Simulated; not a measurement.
# Sb2CeAg2, PBE +U with spin-orbit coupling: a self-consistent calculation at fixed positions

Program: an electronic-structure code (development build), plane waves with its own PAW datasets. The cell is a known structure type with other elements put in, at an estimated volume. It was generated, and needn't be a real material.

## Input

Lengths are in Å, energies in eV and positions fractional. Keys for the starting density, mixing and convergence are left out.

```yaml
crystal:
  lattice:
    - [0.0, 4.520745, 0.0]
    - [4.520745, 0.0, 0.0]
    - [2.260372, 2.260372, -5.771834]
  atoms:
    - { symbol: Sb, position: [0.38, 0.38, 0.24] }
    - { symbol: Sb, position: [0.62, 0.62, 0.76] }
    - { symbol: Ce, position: [0.0, 0.0, 0.0] }
    - { symbol: Ag, position: [0.75, 0.25, 0.5] }
    - { symbol: Ag, position: [0.25, 0.75, 0.5] }
kpoints:
  mp_grid: { grid: [4, 4, 3], shift: [0.5, 0.5, 0.5] }
magnetization:
  noncollinear: true
  spin_orbit: true
scf:
  occupations: { method: fermi_dirac }
hamiltonian:
  pseudopotentials: { kind: paw_fr }
  xc: pbe
  hubbard:
    projectors: all-electron-ortho-atomic
    sites: [{ species: Ce, l: f, u: 3.65, j: 0.41 }]
basis:
  ecutwfc: 420
```

## Result

- Free energy: -34741.1714 eV per cell, -6948.2343 eV per atom (its zero depends on the PAW datasets)
- Energy extrapolated to zero smearing: -34741.0882 eV per cell
- Valence electrons: 80
- k-points at the start of the run: 24 (the crystal's symmetry wasn't imposed)
- Spin: spinor wavefunctions, with every site's spin moment under 0.01 μB

Electrons near each atom are the smooth valence density's integral over a sphere (radii in Å: Sb 1.40, Ce 1.40, Ag 1.40). The spheres may overlap, only waves up to 11 Å⁻¹ are summed, and the values aren't ionic charges.

| Atom | Electrons |
|---|---|
| Sb 1 | 13.31 |
| Sb 2 | 13.31 |
| Ce 3 | 9.25 |
| Ag 4 | 18.22 |
| Ag 5 | 18.22 |

Eigenvalues of the Hubbard occupation matrices (spin and orbital together):

- Ce 3 4f: 0.00 0.00 0.00 0.00 0.01 0.01 0.01 0.01 0.01 0.01 0.01 0.01 0.55 0.55

Long-wave Fourier components of the smooth valence density, as its integral over the cell times exp(-iG·r), in electrons:

| h k l | d, Å | Re | Im |
|---|---|---|---|
| 0 0 1 | 5.772 | -23.1 | 0.00 |
| 0 1 0 | 4.210 | -9.25 | 0.00 |
| 1 0 0 | 4.210 | -9.25 | 0.00 |
| 0 1 1 | 4.210 | -9.25 | 0.00 |
| 1 0 1 | 4.210 | -9.24 | 0.00 |
| 1 -1 0 | 3.197 | -2.71 | 0.00 |
| 1 1 1 | 3.197 | -2.72 | 0.00 |
| 0 1 -1 | 2.930 | 15.5 | 0.00 |
| 1 0 -1 | 2.930 | 15.5 | 0.00 |
| 0 1 2 | 2.930 | 15.4 | 0.00 |
| 1 0 2 | 2.930 | 15.5 | 0.00 |
| 0 0 2 | 2.886 | 11.6 | 0.00 |
| 1 1 0 | 2.796 | 29.0 | 0.00 |
| 1 -1 1 | 2.796 | 29.0 | 0.00 |

A later search on this cell and these settings reached a state 199 meV per atom lower, so the state above isn't the ground state. An open f shell has many self-consistent states, and a run often ends in a higher one.
